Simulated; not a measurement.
# Ga2W, PBE: a self-consistent calculation at fixed positions

Program: an electronic-structure code (development build), plane waves with its own PAW datasets. The cell is a known structure type with other elements put in, then strained and with its atoms displaced. It was generated, and needn't be a real material.

## Input

Lengths are in Å, energies in eV and positions fractional. Keys for the starting density, mixing and convergence are left out.

```yaml
crystal:
  lattice:
    - [-0.041527, 3.309357, 0.063007]
    - [3.385599, -0.041527, -0.011148]
    - [1.685616, 1.557162, -4.170098]
  atoms:
    - { symbol: Ga, position: [0.374823, 0.328501, 0.280941] }
    - { symbol: Ga, position: [0.590529, 0.60603, 0.701723] }
    - { symbol: W, position: [0.998909, 0.020609, 0.971719] }
kpoints:
  mp_grid: { grid: [6, 6, 4], shift: [0.5, 0.0, 0.0] }
magnetization:
  spin_polarized: false
scf:
  occupations: { method: fermi_dirac }
  lower_state_search: "off"
hamiltonian:
  pseudopotentials: { kind: paw }
  xc: pbe
basis:
  ecutwfc: 420
```

## Result

- Free energy: -17949.5186 eV per cell, -5983.1729 eV per atom (its zero depends on the PAW datasets)
- Energy extrapolated to zero smearing: -17949.4917 eV per cell
- Valence electrons: 40
- k-points at the start of the run: 72
- Spin: not polarised

Electrons near each atom are the smooth valence density's integral over a sphere (radii in Å: Ga 1.40, W 1.40). The spheres may overlap, only waves up to 11 Å⁻¹ are summed, and the values aren't ionic charges.

| Atom | Electrons |
|---|---|
| Ga 1 | 12.34 |
| Ga 2 | 12.47 |
| W 3 | 12.53 |

Long-wave Fourier components of the smooth valence density, as its integral over the cell times exp(-iG·r), in electrons:

| h k l | d, Å | Re | Im |
|---|---|---|---|
| 0 0 1 | 4.194 | 4.57 | 1.49 |
| 0 1 1 | 3.145 | -2.79 | -2.46 |
| 0 1 0 | 3.132 | -4.10 | -3.50 |
| 1 0 0 | 3.116 | -6.73 | -1.54 |
| 1 0 1 | 3.038 | -0.19 | 0.14 |
| 1 -1 0 | 2.395 | 20.7 | -0.76 |
| 1 1 1 | 2.337 | 19.0 | 5.65 |
| 1 0 -1 | 2.175 | 16.2 | -0.12 |
| 0 1 2 | 2.162 | 17.4 | 5.24 |
| 0 1 -1 | 2.149 | 17.2 | 0.67 |
| 1 -1 -1 | 2.108 | 3.53 | -0.08 |
| 1 0 2 | 2.097 | 17.8 | 4.56 |
| 0 0 2 | 2.097 | -8.58 | 0.10 |
| 1 1 0 | 2.061 | 4.36 | -0.38 |

This state isn't known to be the ground state.
